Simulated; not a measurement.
# HoRh2P2, r2SCAN: a self-consistent calculation at fixed positions

Program: an electronic-structure code (development build), plane waves with its own PAW datasets. The cell is a known structure type with other elements put in, then strained and with its atoms displaced. It was generated, and needn't be a real material.

## Input

Lengths are in Å, energies in eV and positions fractional. Keys for the starting density, mixing and convergence are left out.

```yaml
crystal:
  lattice:
    - [0.021251, 3.930514, -0.017552]
    - [3.889975, 0.021251, 0.017759]
    - [1.934067, 1.997178, -4.793665]
  atoms:
    - { symbol: Ho, position: [0.99281, 0.995215, 0.998863], spin: 4.0 }
    - { symbol: Rh, position: [0.766888, 0.247146, 0.492999], spin: 1.0 }
    - { symbol: Rh, position: [0.244761, 0.749224, 0.504621], spin: 1.0 }
    - { symbol: P, position: [0.390191, 0.376355, 0.24594] }
    - { symbol: P, position: [0.635834, 0.642695, 0.744897] }
kpoints:
  mp_grid: { grid: [5, 5, 4], shift: [0.0, 0.0, 0.0] }
magnetization:
  spin_polarized: true
scf:
  occupations: { method: fermi_dirac, width: 0.0687 }
hamiltonian:
  pseudopotentials: { kind: paw }
  xc: r2scan
basis:
  ecutwfc: 500
```

## Result

- Free energy: -25686.2014 eV per cell, -5137.2403 eV per atom (its zero depends on the PAW datasets)
- Energy extrapolated to zero smearing: -25686.1703 eV per cell
- Valence electrons: 65
- k-points at the start of the run: 51
- Spin: collinear
- Total spin moment of the cell: about 3.9 μB

Electrons near each atom are the smooth valence density's integral over a sphere (radii in Å: Ho 1.40, Rh 1.40, P 1.39). The spheres may overlap, only waves up to 11 Å⁻¹ are summed, and the values aren't ionic charges. The spin moments are the program's own, from other spheres that don't overlap.

| Atom | Electrons | Spin moment, μB |
|---|---|---|
| Ho 1 | 18.94 | 3.79 |
| Rh 2 | 16.98 | 0.03 |
| Rh 3 | 16.97 | 0.03 |
| P 4 | 5.39 | -0.01 |
| P 5 | 5.47 | -0.01 |

Long-wave Fourier components of the smooth valence density, as its integral over the cell times exp(-iG·r), in electrons:

| h k l | d, Å | Re | Im |
|---|---|---|---|
| 0 0 1 | 4.793 | -10.9 | -0.09 |
| 1 0 1 | 3.648 | 10.9 | 1.02 |
| 1 0 0 | 3.625 | 13.3 | 0.92 |
| 0 1 0 | 3.616 | 12.0 | 0.66 |
| 0 1 1 | 3.593 | 10.4 | 0.66 |
| 1 1 1 | 2.780 | -4.55 | 1.05 |
| 1 -1 0 | 2.750 | -4.42 | 1.09 |
| 1 0 2 | 2.490 | 13.1 | 0.66 |
| 0 1 -1 | 2.480 | 13.7 | 0.13 |
| 1 0 -1 | 2.469 | 11.1 | 0.36 |
| 0 1 2 | 2.458 | 14.2 | 0.55 |
| 1 1 0 | 2.405 | 28.4 | 0.44 |
| 1 1 2 | 2.405 | 28.5 | 0.84 |
| 1 -1 1 | 2.398 | 28.2 | -0.45 |

This state isn't known to be the ground state. An open f shell has many self-consistent states, and a run often ends in a higher one.
